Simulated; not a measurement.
# Ca2Ge2F10, a composed functional: a self-consistent calculation at fixed positions

Program: an electronic-structure code (development build), plane waves with its own PAW datasets. The cell is a known structure type with other elements put in, then strained and with its atoms displaced. It was generated, and needn't be a real material.

## Input

Lengths are in Å, energies in eV and positions fractional. Keys for the starting density, mixing and convergence are left out.

```yaml
crystal:
  lattice:
    - [4.389105, 3.156961, -0.048758]
    - [4.341395, -3.091163, 0.081545]
    - [3.092017, 0.160835, -6.728723]
  atoms:
    - { symbol: Ca, position: [0.532365, 0.499466, 0.744505] }
    - { symbol: Ca, position: [0.421879, 0.595873, 0.259463] }
    - { symbol: Ge, position: [0.97522, 0.995608, 0.014543] }
    - { symbol: Ge, position: [0.983704, 0.023582, 0.50062] }
    - { symbol: F, position: [0.926556, 0.084281, 0.733978] }
    - { symbol: F, position: [0.083261, 0.946128, 0.223687] }
    - { symbol: F, position: [0.686693, 0.306337, 0.040162] }
    - { symbol: F, position: [0.688434, 0.294093, 0.466532] }
    - { symbol: F, position: [0.255774, 0.724757, 0.965283] }
    - { symbol: F, position: [0.294322, 0.734257, 0.518017] }
    - { symbol: F, position: [0.742446, 0.795822, 0.119018] }
    - { symbol: F, position: [0.187829, 0.257958, 0.359123] }
    - { symbol: F, position: [0.23876, 0.198908, 0.892037] }
    - { symbol: F, position: [0.779066, 0.775308, 0.611283] }
kpoints:
  mp_grid: { grid: [4, 4, 3], shift: [0.5, 0.0, 0.0] }
magnetization:
  spin_polarized: false
scf:
  occupations: { method: fermi_dirac }
  lower_state_search: "off"
hamiltonian:
  pseudopotentials: { kind: paw }
  xc: { exchange: rpbe, correlation: pbe }
basis:
  ecutwfc: 420
```

## Result

- Free energy: -20355.3056 eV per cell, -1453.9504 eV per atom (its zero depends on the PAW datasets)
- Energy extrapolated to zero smearing: -20355.2823 eV per cell
- Valence electrons: 118
- k-points at the start of the run: 24
- Spin: not polarised

Electrons near each atom are the smooth valence density's integral over a sphere (radii in Å: Ca 1.40, Ge 1.40, F 0.96). The spheres may overlap, only waves up to 11 Å⁻¹ are summed, and the values aren't ionic charges.

| Atom | Electrons |
|---|---|
| Ca 1 | 8.63 |
| Ca 2 | 8.75 |
| Ge 3 | 15.25 |
| Ge 4 | 15.08 |
| F 5 | 6.83 |
| F 6 | 6.86 |
| F 7 | 6.77 |
| F 8 | 6.81 |
| F 9 | 6.86 |
| F 10 | 6.82 |
| F 11 | 6.85 |
| F 12 | 6.81 |
| F 13 | 6.76 |
| F 14 | 6.81 |

Long-wave Fourier components of the smooth valence density, as its integral over the cell times exp(-iG·r), in electrons:

| h k l | d, Å | Re | Im |
|---|---|---|---|
| 0 0 1 | 6.736 | 0.17 | -3.11 |
| 0 1 0 | 4.918 | 19.8 | 2.14 |
| 1 0 0 | 4.902 | 17.0 | 0.20 |
| 1 0 1 | 4.651 | -6.24 | -2.86 |
| 0 1 1 | 4.477 | 6.15 | 0.21 |
| 1 1 1 | 4.286 | -1.53 | 2.36 |
| 1 1 0 | 3.973 | 47.9 | -2.48 |
| 0 1 -1 | 3.606 | -0.72 | 2.18 |
| 1 0 -1 | 3.512 | 5.43 | -0.47 |
| 0 0 2 | 3.368 | 19.5 | -3.95 |
| 1 1 2 | 3.340 | 23.0 | 2.00 |
| 1 0 2 | 3.246 | 39.0 | 2.11 |
| 0 1 2 | 3.123 | 36.1 | -6.71 |
| 1 -1 0 | 3.122 | 36.3 | 6.64 |

This state isn't known to be the ground state.
